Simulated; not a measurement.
# SeBi2O2, HSE06: a self-consistent calculation at fixed positions

Program: an electronic-structure code (development build), plane waves with its own PAW datasets. The cell is strained, with displaced atoms. It was generated, and needn't be a real material.

## Input

Lengths are in Å, energies in eV and positions fractional. Keys for the starting density, mixing and convergence are left out.

```yaml
crystal:
  lattice:
    - [-0.11009, 3.945458, -0.157841]
    - [3.970068, -0.11009, 0.022]
    - [1.895462, 2.165398, -6.332451]
  atoms:
    - { symbol: Se, position: [0.986392, 0.951004, 0.999483] }
    - { symbol: Bi, position: [0.356846, 0.362192, 0.297628] }
    - { symbol: Bi, position: [0.708982, 0.679325, 0.678996] }
    - { symbol: O, position: [0.513844, 0.996917, 0.979141] }
    - { symbol: O, position: [0.988117, 0.512414, 0.013292] }
kpoints:
  mp_grid: { grid: [3, 3, 2], shift: [0, 0, 0] }
magnetization:
  spin_polarized: false
scf:
  occupations: { method: fermi_dirac }
hamiltonian:
  pseudopotentials: { kind: paw }
  xc: hse06
basis:
  ecutwfc: 420
```

## Result

The hybrid ran on the mesh above. Its free energy and density were then corrected to a 5×5×3 mesh, by adding the change that a PBE run showed between the two meshes.

- Free energy: -31399.4125 eV per cell, -6279.8825 eV per atom (its zero depends on the PAW datasets)
- Valence electrons: 58
- k-points at the start of the run: 10
- Spin: not polarised

Electrons near each atom are the smooth valence density's integral over a sphere (radii in Å: Se 1.40, Bi 1.40, O 0.95). The spheres may overlap, only waves up to 11 Å⁻¹ are summed, and the values aren't ionic charges.

| Atom | Electrons |
|---|---|
| Se 1 | 15.82 |
| Bi 2 | 12.55 |
| Bi 3 | 12.56 |
| O 4 | 5.68 |
| O 5 | 5.79 |

Long-wave Fourier components of the smooth valence density, as the integral over the cell of the density times exp(-iG·r), in electrons:

| h k l | d, Å | Re | Im |
|---|---|---|---|
| 0 0 1 | 6.250 | 16.3 | -0.35 |
| 1 0 1 | 3.838 | -0.64 | 2.53 |
| 0 1 0 | 3.788 | 1.33 | 5.47 |
| 0 1 1 | 3.771 | 0.47 | 5.82 |
| 1 0 0 | 3.668 | 3.77 | 3.52 |
| 0 0 2 | 3.125 | 7.92 | -1.25 |
| 1 0 2 | 2.979 | 25.2 | -1.09 |
| 0 1 -1 | 2.884 | 24.2 | -0.40 |
| 1 -1 0 | 2.872 | 16.4 | -3.58 |
| 0 1 2 | 2.861 | 24.2 | 5.62 |
| 1 0 -1 | 2.753 | 23.6 | -1.51 |
| 1 1 1 | 2.718 | 14.3 | 0.36 |
| 1 -1 1 | 2.675 | -1.98 | -2.51 |
| 1 -1 -1 | 2.549 | -4.18 | -1.21 |

This state isn't known to be the ground state.
